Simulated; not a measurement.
# BSiPr2Pd6, PBE: a self-consistent calculation at fixed positions

Program: an electronic-structure code (development build), plane waves with its own PAW datasets. The cell is a crystal's, with a point defect. It was generated, and needn't be a real material.

## Input

Lengths are in Å, energies in eV and positions fractional. Keys for the starting density, mixing and convergence are left out.

```yaml
crystal:
  lattice:
    - [4.201326, -0.006396, -4.364994]
    - [0.001125, 4.311271, 0.007521]
    - [4.270584, 0.008646, 4.434252]
  atoms:
    - { symbol: B, position: [0.99534, 0.494509, 0.530112] }
    - { symbol: Si, position: [0.501842, 0.494045, 0.016836] }
    - { symbol: Pr, position: [0.001935, 0.020578, 0.996817] }
    - { symbol: Pr, position: [0.499112, 0.99362, 0.481898] }
    - { symbol: Pd, position: [0.250167, 0.503515, 0.758396] }
    - { symbol: Pd, position: [0.760577, 0.481271, 0.23965] }
    - { symbol: Pd, position: [0.994753, 0.99769, 0.511376] }
    - { symbol: Pd, position: [0.493714, 0.025047, 0.007021] }
    - { symbol: Pd, position: [0.22668, 0.494656, 0.248391] }
    - { symbol: Pd, position: [0.743067, 0.492658, 0.741187] }
kpoints:
  mp_grid: { grid: [3, 4, 3], shift: [0.0, 0.0, 0.5] }
magnetization:
  spin_polarized: false
scf:
  occupations: { method: fermi_dirac }
  lower_state_search: "off"
hamiltonian:
  pseudopotentials: { kind: paw }
  xc: pbe
basis:
  ecutwfc: 420
```

## Result

- Free energy: -56500.0719 eV per cell, -5650.0072 eV per atom (its zero depends on the PAW datasets)
- Energy extrapolated to zero smearing: -56499.5716 eV per cell
- Valence electrons: 141
- k-points at the start of the run: 19
- Spin: not polarised

Electrons near each atom are the smooth valence density's integral over a sphere (radii in Å: B 1.15, Si 1.40, Pr 1.40, Pd 1.40). The spheres may overlap, only waves up to 11 Å⁻¹ are summed, and the values aren't ionic charges.

| Atom | Electrons |
|---|---|
| B 1 | 3.15 |
| Si 2 | 5.64 |
| Pr 3 | 10.49 |
| Pr 4 | 10.45 |
| Pd 5 | 17.68 |
| Pd 6 | 17.72 |
| Pd 7 | 17.49 |
| Pd 8 | 17.81 |
| Pd 9 | 17.57 |
| Pd 10 | 17.62 |

Long-wave Fourier components of the smooth valence density, as its integral over the cell times exp(-iG·r), in electrons:

| h k l | d, Å | Re | Im |
|---|---|---|---|
| 0 0 1 | 6.152 | 1.81 | -0.39 |
| 1 0 0 | 6.054 | 2.20 | -0.06 |
| 1 0 -1 | 4.399 | -16.4 | -1.66 |
| 0 1 0 | 4.311 | -16.6 | -5.51 |
| 1 0 1 | 4.236 | -16.2 | -2.18 |
| 0 1 1 | 3.535 | -2.78 | -3.99 |
| 0 1 -1 | 3.526 | 0.64 | -2.96 |
| 1 -1 0 | 3.515 | -3.99 | -1.23 |
| 1 1 0 | 3.508 | -0.21 | 0.69 |
| 1 -1 -1 | 3.084 | -9.68 | -6.49 |
| 0 0 2 | 3.076 | -9.87 | -3.91 |
| 1 1 -1 | 3.074 | -9.52 | -3.55 |
| 2 0 0 | 3.027 | -9.13 | -1.18 |
| 1 1 1 | 3.022 | -9.89 | 5.55 |

This state isn't known to be the ground state.
